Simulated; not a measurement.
# Rh2Si6Y2, PBE: a self-consistent calculation at fixed positions

Program: an electronic-structure code (development build), plane waves with its own PAW datasets. The cell is a known structure type with other elements put in, then strained and with its atoms displaced. It was generated, and needn't be a real material.

## Input

Lengths are in Å, energies in eV and positions fractional. Keys for the starting density, mixing and convergence are left out.

```yaml
crystal:
  lattice:
    - [-4.039314, -0.028179, 0.03531]
    - [-0.027736, -3.993219, -0.01911]
    - [-0.078405, 2.047346, 10.479669]
  atoms:
    - { symbol: Rh, position: [0.507072, 0.62902, 0.228916] }
    - { symbol: Si, position: [0.004561, 0.542986, 0.127511] }
    - { symbol: "Y", position: [0.997162, 0.162684, 0.332809] }
    - { symbol: Si, position: [0.495372, 0.060947, 0.112483] }
    - { symbol: Si, position: [0.507915, 0.292696, 0.567341] }
    - { symbol: Rh, position: [0.496797, 0.397475, 0.789365] }
    - { symbol: Si, position: [0.493767, 0.717353, 0.446319] }
    - { symbol: "Y", position: [0.983225, 0.820037, 0.656977] }
    - { symbol: Si, position: [0.00709, 0.458128, 0.895224] }
    - { symbol: Si, position: [0.497023, 0.941983, 0.881963] }
kpoints:
  mp_grid: { grid: [5, 5, 2], shift: [0.5, 0.0, 0.0] }
magnetization:
  spin_polarized: false
scf:
  occupations: { method: fermi_dirac }
  lower_state_search: "off"
hamiltonian:
  pseudopotentials: { kind: paw }
  xc: pbe
basis:
  ecutwfc: 420
```

## Result

- Free energy: -24324.6346 eV per cell, -2432.4635 eV per atom (its zero depends on the PAW datasets)
- Energy extrapolated to zero smearing: -24324.5632 eV per cell
- Valence electrons: 80
- k-points at the start of the run: 26
- Spin: not polarised

Electrons near each atom are the smooth valence density's integral over a sphere (radii in Å: Rh 1.40, Si 1.40, Y 1.40). The spheres may overlap, only waves up to 11 Å⁻¹ are summed, and the values aren't ionic charges.

| Atom | Electrons |
|---|---|
| Rh 1 | 16.99 |
| Si 2 | 3.78 |
| Y 3 | 8.99 |
| Si 4 | 3.62 |
| Si 5 | 3.72 |
| Rh 6 | 17.04 |
| Si 7 | 3.77 |
| Y 8 | 8.98 |
| Si 9 | 3.65 |
| Si 10 | 3.89 |

Long-wave Fourier components of the smooth valence density, as its integral over the cell times exp(-iG·r), in electrons:

| h k l | d, Å | Re | Im |
|---|---|---|---|
| 0 0 1 | 10.469 | -0.48 | -0.71 |
| 0 0 2 | 5.234 | -29.1 | 2.20 |
| 1 0 0 | 4.038 | -16.2 | 0.97 |
| 0 1 -1 | 3.929 | -14.0 | 0.34 |
| 0 1 0 | 3.915 | -13.7 | 1.98 |
| 1 0 1 | 3.790 | -8.13 | -1.03 |
| 1 0 -1 | 3.746 | -8.62 | -0.22 |
| 0 0 3 | 3.490 | -5.21 | 3.89 |
| 0 1 -2 | 3.480 | 0.31 | 0.32 |
| 0 1 1 | 3.451 | 1.49 | -2.79 |
| 1 0 2 | 3.225 | 14.7 | -3.26 |
| 1 0 -2 | 3.171 | 13.0 | 2.05 |
| 0 1 -3 | 2.904 | 24.2 | 1.55 |
| 0 1 2 | 2.876 | 22.9 | -3.01 |

This state isn't known to be the ground state.
